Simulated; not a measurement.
# Si8Li4Ca4B, PBE: a self-consistent calculation at fixed positions

Program: an electronic-structure code (development build), plane waves with its own PAW datasets. The cell is a crystal's, with a point defect. It was generated, and needn't be a real material.

## Input

Lengths are in Å, energies in eV and positions fractional. Keys for the starting density, mixing and convergence are left out.

```yaml
crystal:
  lattice:
    - [8.268472, 0.018534, 0.099302]
    - [0.008826, 3.837708, 0.025759]
    - [0.133025, 0.072463, 10.892377]
  atoms:
    - { symbol: Si, position: [0.232353, 0.249681, 0.429518] }
    - { symbol: Si, position: [0.271066, 0.747939, 0.930747] }
    - { symbol: Si, position: [0.73232, 0.259055, 0.071066] }
    - { symbol: Si, position: [0.767659, 0.758657, 0.568278] }
    - { symbol: Li, position: [0.002921, 0.243067, 0.616589] }
    - { symbol: Li, position: [0.50549, 0.752493, 0.111813] }
    - { symbol: Li, position: [0.493662, 0.253488, 0.886253] }
    - { symbol: Li, position: [0.001832, 0.743189, 0.384925] }
    - { symbol: Si, position: [0.659842, 0.248958, 0.669929] }
    - { symbol: Si, position: [0.837751, 0.751661, 0.174103] }
    - { symbol: Si, position: [0.167183, 0.26915, 0.827162] }
    - { symbol: Si, position: [0.331825, 0.756485, 0.327899] }
    - { symbol: Ca, position: [0.135147, 0.248687, 0.138035] }
    - { symbol: Ca, position: [0.367482, 0.753227, 0.639223] }
    - { symbol: Ca, position: [0.632166, 0.245074, 0.357642] }
    - { symbol: Ca, position: [0.86371, 0.746458, 0.870169] }
    - { symbol: B, position: [0.559524, 0.740384, 0.891495] }
kpoints:
  mp_grid: { grid: [2, 5, 2], shift: [0.5, 0.5, 0.0] }
magnetization:
  spin_polarized: false
scf:
  occupations: { method: fermi_dirac }
  lower_state_search: "off"
hamiltonian:
  pseudopotentials: { kind: paw }
  xc: pbe
basis:
  ecutwfc: 420
```

## Result

- Free energy: -13331.7608 eV per cell, -784.2212 eV per atom (its zero depends on the PAW datasets)
- Energy extrapolated to zero smearing: -13331.6489 eV per cell
- Valence electrons: 87
- k-points at the start of the run: 10
- Spin: not polarised

Electrons near each atom are the smooth valence density's integral over a sphere (radii in Å: Si 1.40, Li 1.40, Ca 1.40, B 1.15). The spheres may overlap, only waves up to 11 Å⁻¹ are summed, and the values aren't ionic charges.

| Atom | Electrons |
|---|---|
| Si 1 | 3.35 |
| Si 2 | 3.35 |
| Si 3 | 3.26 |
| Si 4 | 3.30 |
| Li 5 | 2.67 |
| Li 6 | 2.77 |
| Li 7 | 3.31 |
| Li 8 | 2.70 |
| Si 9 | 3.27 |
| Si 10 | 3.31 |
| Si 11 | 3.32 |
| Si 12 | 3.35 |
| Ca 13 | 8.41 |
| Ca 14 | 8.41 |
| Ca 15 | 8.40 |
| Ca 16 | 8.48 |
| B 17 | 2.40 |

Long-wave Fourier components of the smooth valence density, as its integral over the cell times exp(-iG·r), in electrons:

| h k l | d, Å | Re | Im |
|---|---|---|---|
| 0 0 1 | 10.889 | 2.79 | 1.30 |
| 1 0 0 | 8.267 | -2.94 | 0.82 |
| 1 0 1 | 6.662 | 6.55 | -0.76 |
| 1 0 -1 | 6.509 | 6.93 | 3.05 |
| 0 0 2 | 5.445 | -2.25 | 2.46 |
| 1 0 2 | 4.598 | -8.27 | -1.29 |
| 1 0 -2 | 4.497 | 8.87 | 2.54 |
| 2 0 0 | 4.133 | -4.86 | -1.48 |
| 2 0 1 | 3.896 | -13.9 | 0.33 |
| 0 1 0 | 3.837 | -0.03 | 1.94 |
| 2 0 -1 | 3.834 | 15.3 | -1.62 |
| 0 1 1 | 3.634 | -12.6 | 1.18 |
| 0 0 3 | 3.630 | 0.15 | 2.86 |
| 0 1 -1 | 3.604 | 11.1 | 1.97 |

This state isn't known to be the ground state.
